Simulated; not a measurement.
# Pb2Pd4Y2, PBE: a self-consistent calculation at fixed positions

Program: an electronic-structure code (development build), plane waves with its own PAW datasets. The cell is disordered. It was generated, and needn't be a real material.

## Input

Lengths are in Å, energies in eV and positions fractional. Keys for the starting density, mixing and convergence are left out.

```yaml
crystal:
  lattice:
    - [4.963997, -0.234777, -0.060895]
    - [0.757184, 5.506845, -0.515704]
    - [-0.816933, 0.436991, 6.27394]
  atoms:
    - { symbol: Pb, position: [0.850579, 0.583954, 0.347004] }
    - { symbol: Pb, position: [0.485588, 0.876679, 0.040909] }
    - { symbol: Pd, position: [0.001918, 0.705399, 0.909235] }
    - { symbol: Pd, position: [0.952522, 0.061748, 0.202395] }
    - { symbol: Pd, position: [0.428318, 0.464248, 0.643031] }
    - { symbol: Pd, position: [0.5269, 0.351903, 0.047629] }
    - { symbol: "Y", position: [0.974432, 0.200946, 0.76313] }
    - { symbol: "Y", position: [0.451888, 0.955852, 0.50454] }
kpoints:
  mp_grid: { grid: [4, 3, 3], shift: [0.0, 0.5, 0.0] }
magnetization:
  spin_polarized: false
scf:
  occupations: { method: fermi_dirac }
  lower_state_search: "off"
hamiltonian:
  pseudopotentials: { kind: paw }
  xc: pbe
basis:
  ecutwfc: 420
```

## Result

- Free energy: -59403.5391 eV per cell, -7425.4424 eV per atom (its zero depends on the PAW datasets)
- Energy extrapolated to zero smearing: -59403.4714 eV per cell
- Valence electrons: 122
- k-points at the start of the run: 19
- Spin: not polarised

Electrons near each atom are the smooth valence density's integral over a sphere (radii in Å: Pb 1.40, Pd 1.40, Y 1.40). The spheres may overlap, only waves up to 11 Å⁻¹ are summed, and the values aren't ionic charges.

| Atom | Electrons |
|---|---|
| Pb 1 | 12.11 |
| Pb 2 | 12.29 |
| Pd 3 | 17.28 |
| Pd 4 | 17.37 |
| Pd 5 | 17.26 |
| Pd 6 | 17.35 |
| Y 7 | 8.90 |
| Y 8 | 8.95 |

Long-wave Fourier components of the smooth valence density, as the integral over the cell of the density times exp(-iG·r), in electrons:

| h k l | d, Å | Re | Im |
|---|---|---|---|
| 0 0 1 | 6.273 | 20.3 | -2.44 |
| 0 1 0 | 5.558 | -5.56 | 0.94 |
| 1 0 0 | 4.900 | -3.06 | 6.81 |
| 0 1 -1 | 4.220 | 7.10 | 18.0 |
| 1 0 -1 | 4.157 | -9.64 | 10.8 |
| 0 1 1 | 4.103 | 5.11 | -13.3 |
| 1 1 0 | 3.841 | 13.5 | 9.67 |
| 1 0 1 | 3.622 | 18.5 | -2.64 |
| 1 -1 0 | 3.530 | 12.1 | -10.2 |
| 1 1 -1 | 3.484 | 18.7 | 10.7 |
| 1 -1 -1 | 3.192 | -0.01 | -9.34 |
| 0 0 2 | 3.137 | 6.45 | -10.2 |
| 1 1 1 | 3.101 | -2.54 | 12.3 |
| 1 -1 1 | 2.972 | -4.00 | -9.71 |

This state isn't known to be the ground state.
